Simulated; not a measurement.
# PbTiN3, HSE06: a self-consistent calculation at fixed positions

Program: an electronic-structure code (development build), plane waves with its own PAW datasets. The cell is a known structure type with other elements put in, at an estimated volume. It was generated, and needn't be a real material.

## Input

Lengths are in Å, energies in eV and positions fractional. Keys for the starting density, mixing and convergence are left out.

```yaml
crystal:
  lattice:
    - [4.00698183, 0.0, 0.0]
    - [0.0, 4.00698183, 0.0]
    - [0.0, 0.0, 4.14387882]
  atoms:
    - { symbol: Pb, position: [0.0, 0.0, 0.0] }
    - { symbol: Ti, position: [0.5, 0.5, 0.5284], spin: 1.0 }
    - { symbol: "N", position: [0.5, 0.5, 0.084] }
    - { symbol: "N", position: [0.5, 0.0, 0.582] }
    - { symbol: "N", position: [0.0, 0.5, 0.582] }
kpoints:
  mp_grid: { grid: [5, 5, 4], shift: [0, 0, 0] }
magnetization:
  spin_polarized: true
scf:
  occupations: { method: fermi_dirac }
hamiltonian:
  pseudopotentials: { kind: paw }
  xc: hse06
basis:
  ecutwfc: 420
```

## Result

- Free energy: -15558.2018 eV per cell, -3111.6404 eV per atom (its zero depends on the PAW datasets)
- Energy extrapolated to zero smearing: -15558.1857 eV per cell
- Valence electrons: 41
- k-points at the start of the run: 18
- Spin: collinear
- Total spin moment of the cell: about 3.0 μB

Electrons near each atom are the smooth valence density's integral over a sphere (radii in Å: Pb 1.40, Ti 1.40, N 1.02). The spheres may overlap, only waves up to 11 Å⁻¹ are summed, and the values aren't ionic charges. The spin moments are the program's own, from other spheres that don't overlap.

| Atom | Electrons | Spin moment, μB |
|---|---|---|
| Pb 1 | 11.79 | 0.04 |
| Ti 2 | 11.96 | -0.18 |
| N 3 | 4.71 | 0.77 |
| N 4 | 4.69 | 0.94 |
| N 5 | 4.69 | 0.94 |

Long-wave Fourier components of the smooth valence density, as its integral over the cell times exp(-iG·r), in electrons:

| h k l | d, Å | Re | Im |
|---|---|---|---|
| 0 0 1 | 4.144 | -2.68 | 3.50 |
| 0 1 0 | 4.007 | -3.38 | 0.00 |
| 1 0 0 | 4.007 | -3.38 | 0.00 |
| 0 1 1 | 2.881 | 11.2 | 0.40 |
| 0 1 -1 | 2.881 | 11.2 | -0.40 |
| 1 0 1 | 2.881 | 11.2 | 0.40 |
| 1 0 -1 | 2.881 | 11.2 | -0.40 |
| 1 1 0 | 2.833 | 10.7 | 0.00 |
| 1 -1 0 | 2.833 | 10.7 | 0.00 |
| 1 1 1 | 2.339 | 6.66 | -2.88 |
| 1 1 -1 | 2.339 | 6.66 | 2.88 |
| 1 -1 1 | 2.339 | 6.66 | -2.88 |
| 1 -1 -1 | 2.339 | 6.66 | 2.88 |
| 0 0 2 | 2.072 | 12.5 | -7.40 |

This state isn't known to be the ground state. A hybrid can settle in a wrong state on a partly filled d or f shell, so these values are doubtful.
